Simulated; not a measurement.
# Ag4Be8, a composed functional: a self-consistent calculation at fixed positions

Program: an electronic-structure code (development build), plane waves with its own PAW datasets. The cell is strained, with displaced atoms. It was generated, and needn't be a real material.

## Input

Lengths are in Å, energies in eV and positions fractional. Keys for the starting density, mixing and convergence are left out.

```yaml
crystal:
  lattice:
    - [-3.194813, 0.003395, 3.207216]
    - [3.19735, -0.004839, 3.209753]
    - [-0.008235, 6.404947, -0.001444]
  atoms:
    - { symbol: Ag, position: [0.032145, 0.053347, 0.000451] }
    - { symbol: Ag, position: [0.489448, 0.428539, 0.508462] }
    - { symbol: Ag, position: [0.063299, 0.44896, 0.239586] }
    - { symbol: Ag, position: [0.527011, 0.035167, 0.777775] }
    - { symbol: Be, position: [0.987509, 0.273311, 0.614718] }
    - { symbol: Be, position: [0.503656, 0.726257, 0.082678] }
    - { symbol: Be, position: [0.206148, 0.507718, 0.864053] }
    - { symbol: Be, position: [0.758156, 0.033147, 0.356468] }
    - { symbol: Be, position: [0.28684, 0.940757, 0.389861] }
    - { symbol: Be, position: [0.753283, 0.511721, 0.846205] }
    - { symbol: Be, position: [0.004573, 0.770885, 0.626972] }
    - { symbol: Be, position: [0.523487, 0.202892, 0.099647] }
kpoints:
  mp_grid: { grid: [4, 4, 3], shift: [0.5, 0.5, 0.5] }
magnetization:
  spin_polarized: false
scf:
  occupations: { method: cold, width: 0.1038 }
  lower_state_search: "off"
hamiltonian:
  pseudopotentials: { kind: paw }
  xc: { exchange: rpw86, correlation: pbe }
basis:
  ecutwfc: 420
```

## Result

- Free energy: -31300.0568 eV per cell, -2608.3381 eV per atom (its zero depends on the PAW datasets)
- Energy extrapolated to zero smearing: -31300.0553 eV per cell
- Valence electrons: 92
- k-points at the start of the run: 24
- Spin: not polarised

Electrons near each atom are the smooth valence density's integral over a sphere (radii in Å: Ag 1.40, Be 1.31). The spheres may overlap, only waves up to 11 Å⁻¹ are summed, and the values aren't ionic charges.

| Atom | Electrons |
|---|---|
| Ag 1 | 18.50 |
| Ag 2 | 18.41 |
| Ag 3 | 18.43 |
| Ag 4 | 18.49 |
| Be 5 | 2.25 |
| Be 6 | 2.08 |
| Be 7 | 2.26 |
| Be 8 | 2.11 |
| Be 9 | 2.01 |
| Be 10 | 2.29 |
| Be 11 | 2.07 |
| Be 12 | 2.35 |

Long-wave Fourier components of the smooth valence density, as its integral over the cell times exp(-iG·r), in electrons:

| h k l | d, Å | Re | Im |
|---|---|---|---|
| 0 0 1 | 6.405 | 4.24 | 1.34 |
| 0 1 0 | 4.530 | 1.10 | -20.0 |
| 1 0 0 | 4.527 | -1.10 | -7.24 |
| 0 1 -1 | 3.702 | 27.0 | -23.0 |
| 1 0 1 | 3.699 | 16.3 | -27.0 |
| 0 1 1 | 3.695 | 24.4 | 24.4 |
| 1 0 -1 | 3.694 | 31.9 | 23.5 |
| 1 1 0 | 3.208 | -2.48 | 5.75 |
| 0 0 2 | 3.203 | 1.11 | 1.38 |
| 1 -1 0 | 3.196 | 1.14 | 4.94 |
| 1 1 -1 | 2.869 | 0.59 | -12.5 |
| 1 1 1 | 2.868 | -6.99 | -9.92 |
| 1 -1 1 | 2.863 | 7.27 | 4.60 |
| 1 -1 -1 | 2.857 | -10.8 | 8.70 |

This state isn't known to be the ground state.
